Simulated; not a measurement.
# Hf4O8, r2SCAN: a self-consistent calculation at fixed positions

Program: an electronic-structure code (development build), plane waves with its own PAW datasets. The cell is strained, with displaced atoms. It was generated, and needn't be a real material.

## Input

Lengths are in Å, energies in eV and positions fractional. Keys for the starting density, mixing and convergence are left out.

```yaml
crystal:
  lattice:
    - [-2.638273, 2.648598, 5.281062]
    - [2.651397, -2.637618, 5.282134]
    - [2.64106, 2.639333, 0.006026]
  atoms:
    - { symbol: Hf, position: [0.99395, 0.006246, 0.046729] }
    - { symbol: Hf, position: [0.012876, 0.503061, 0.533217] }
    - { symbol: Hf, position: [0.53293, 0.995194, 0.475176] }
    - { symbol: Hf, position: [0.525965, 0.501402, 0.028831] }
    - { symbol: O, position: [0.094709, 0.167433, 0.479304] }
    - { symbol: O, position: [0.127211, 0.654093, 0.979777] }
    - { symbol: O, position: [0.642177, 0.151114, 0.97561] }
    - { symbol: O, position: [0.628288, 0.657227, 0.447845] }
    - { symbol: O, position: [0.359486, 0.396069, 0.47594] }
    - { symbol: O, position: [0.368233, 0.897534, 0.991748] }
    - { symbol: O, position: [0.877161, 0.333445, 0.004437] }
    - { symbol: O, position: [0.925121, 0.840116, 0.460051] }
kpoints:
  mp_grid: { grid: [3, 3, 5], shift: [0.5, 0.5, 0.5] }
magnetization:
  spin_polarized: false
scf:
  occupations: { method: fermi_dirac, width: 0.016 }
  lower_state_search: "off"
hamiltonian:
  pseudopotentials: { kind: paw }
  xc: r2scan
basis:
  ecutwfc: 500
```

## Result

- Free energy: -67499.9894 eV per cell, -5624.9991 eV per atom (its zero depends on the PAW datasets)
- Energy extrapolated to zero smearing: -67499.9894 eV per cell
- Valence electrons: 152
- k-points at the start of the run: 23
- Spin: not polarised

Electrons near each atom are the smooth valence density's integral over a sphere (radii in Å: Hf 1.40, O 0.95). The spheres may overlap, only waves up to 11 Å⁻¹ are summed, and the values aren't ionic charges.

| Atom | Electrons |
|---|---|
| Hf 1 | 24.23 |
| Hf 2 | 23.97 |
| Hf 3 | 23.66 |
| Hf 4 | 23.82 |
| O 5 | 5.78 |
| O 6 | 5.76 |
| O 7 | 5.79 |
| O 8 | 5.81 |
| O 9 | 5.74 |
| O 10 | 5.70 |
| O 11 | 5.82 |
| O 12 | 5.83 |

Long-wave Fourier components of the smooth valence density, as its integral over the cell times exp(-iG·r), in electrons:

| h k l | d, Å | Re | Im |
|---|---|---|---|
| 0 1 0 | 6.104 | 0.00 | 0.11 |
| 1 0 0 | 6.103 | 3.74 | 6.52 |
| 1 1 0 | 5.282 | 2.66 | 2.26 |
| 1 -1 0 | 3.739 | -0.81 | 5.35 |
| 0 0 1 | 3.734 | 0.01 | -11.0 |
| 0 1 1 | 3.189 | 3.25 | -10.9 |
| 1 0 1 | 3.187 | 0.70 | 6.43 |
| 1 2 0 | 3.186 | -2.57 | -1.35 |
| 2 1 0 | 3.185 | 3.47 | 4.86 |
| 1 0 -1 | 3.183 | -4.30 | -1.75 |
| 0 1 -1 | 3.182 | 1.29 | 4.36 |
| 1 1 1 | 3.054 | 69.5 | -16.6 |
| 0 2 0 | 3.052 | 60.7 | -1.14 |
| 2 0 0 | 3.051 | 69.3 | -14.6 |

This state isn't known to be the ground state.
